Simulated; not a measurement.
# Ge2Mn6C2, r2SCAN: a self-consistent calculation at fixed positions

Program: an electronic-structure code (development build), plane waves with its own PAW datasets. The cell is a slab in vacuum. It was generated, and needn't be a real material.

## Input

Lengths are in Å, energies in eV and positions fractional. Keys for the starting density, mixing and convergence are left out.

```yaml
crystal:
  lattice:
    - [5.355943, 0.0, 0.0]
    - [-0.164198, 5.434469, 0.0]
    - [0.0, 0.0, 19.25041877]
  atoms:
    - { symbol: Ge, position: [0.140199, 0.601607, 0.55845116] }
    - { symbol: Ge, position: [0.632186, 0.083008, 0.5368686] }
    - { symbol: Mn, position: [0.791589, 0.301805, 0.4479618] }
    - { symbol: Mn, position: [0.308358, 0.413075, 0.45332816] }
    - { symbol: Mn, position: [0.421467, 0.934134, 0.44154884] }
    - { symbol: Mn, position: [0.95687, 0.792691, 0.45087858] }
    - { symbol: C, position: [0.15257, 0.110183, 0.44223419] }
    - { symbol: C, position: [0.621351, 0.625055, 0.44260106] }
    - { symbol: Mn, position: [0.655577, 0.618281, 0.54678899] }
    - { symbol: Mn, position: [0.191483, 0.075208, 0.53905653] }
kpoints:
  mp_grid: { grid: [4, 4, 1], shift: [0.0, 0.5, 0.0] }
magnetization:
  spin_polarized: false
scf:
  occupations: { method: fermi_dirac, width: 0.03 }
  lower_state_search: "off"
hamiltonian:
  pseudopotentials: { kind: paw }
  xc: r2scan
efield:
  axis: 3
  dipole_correction: true
basis:
  ecutwfc: 500
```

## Result

- Free energy: -32520.5117 eV per cell, -3252.0512 eV per atom (its zero depends on the PAW datasets)
- Energy extrapolated to zero smearing: -32520.4904 eV per cell
- Valence electrons: 126
- k-points at the start of the run: 8
- Spin: not polarised

Electrons near each atom are the smooth valence density's integral over a sphere (radii in Å: Ge 1.40, Mn 1.40, C 1.06). The spheres may overlap, only waves up to 11 Å⁻¹ are summed, and the values aren't ionic charges.

| Atom | Electrons |
|---|---|
| Ge 1 | 12.95 |
| Ge 2 | 13.32 |
| Mn 3 | 14.71 |
| Mn 4 | 15.05 |
| Mn 5 | 15.30 |
| Mn 6 | 14.82 |
| C 7 | 4.24 |
| C 8 | 3.89 |
| Mn 9 | 14.49 |
| Mn 10 | 14.84 |

Long-wave Fourier components of the smooth valence density, as its integral over the cell times exp(-iG·r), in electrons:

| h k l | d, Å | Re | Im |
|---|---|---|---|
| 0 0 1 | 19.250 | -119 | -5.65 |
| 0 0 2 | 9.625 | 98.1 | 10.0 |
| 0 0 3 | 6.417 | -68.5 | -12.2 |
| 0 1 0 | 5.434 | 3.11 | 3.05 |
| 1 0 0 | 5.354 | -3.84 | -4.52 |
| 0 1 1 | 5.230 | -5.74 | -4.35 |
| 0 1 -1 | 5.230 | -0.75 | -0.61 |
| 1 0 1 | 5.158 | 4.04 | 4.73 |
| 1 0 -1 | 5.158 | 3.37 | 3.39 |
| 0 0 4 | 4.813 | 35.4 | 11.8 |
| 0 1 2 | 4.732 | 8.08 | 3.93 |
| 0 1 -2 | 4.732 | -0.89 | -2.08 |
| 1 0 2 | 4.678 | -3.81 | -3.73 |
| 1 0 -2 | 4.678 | -2.83 | -1.86 |

This state isn't known to be the ground state.
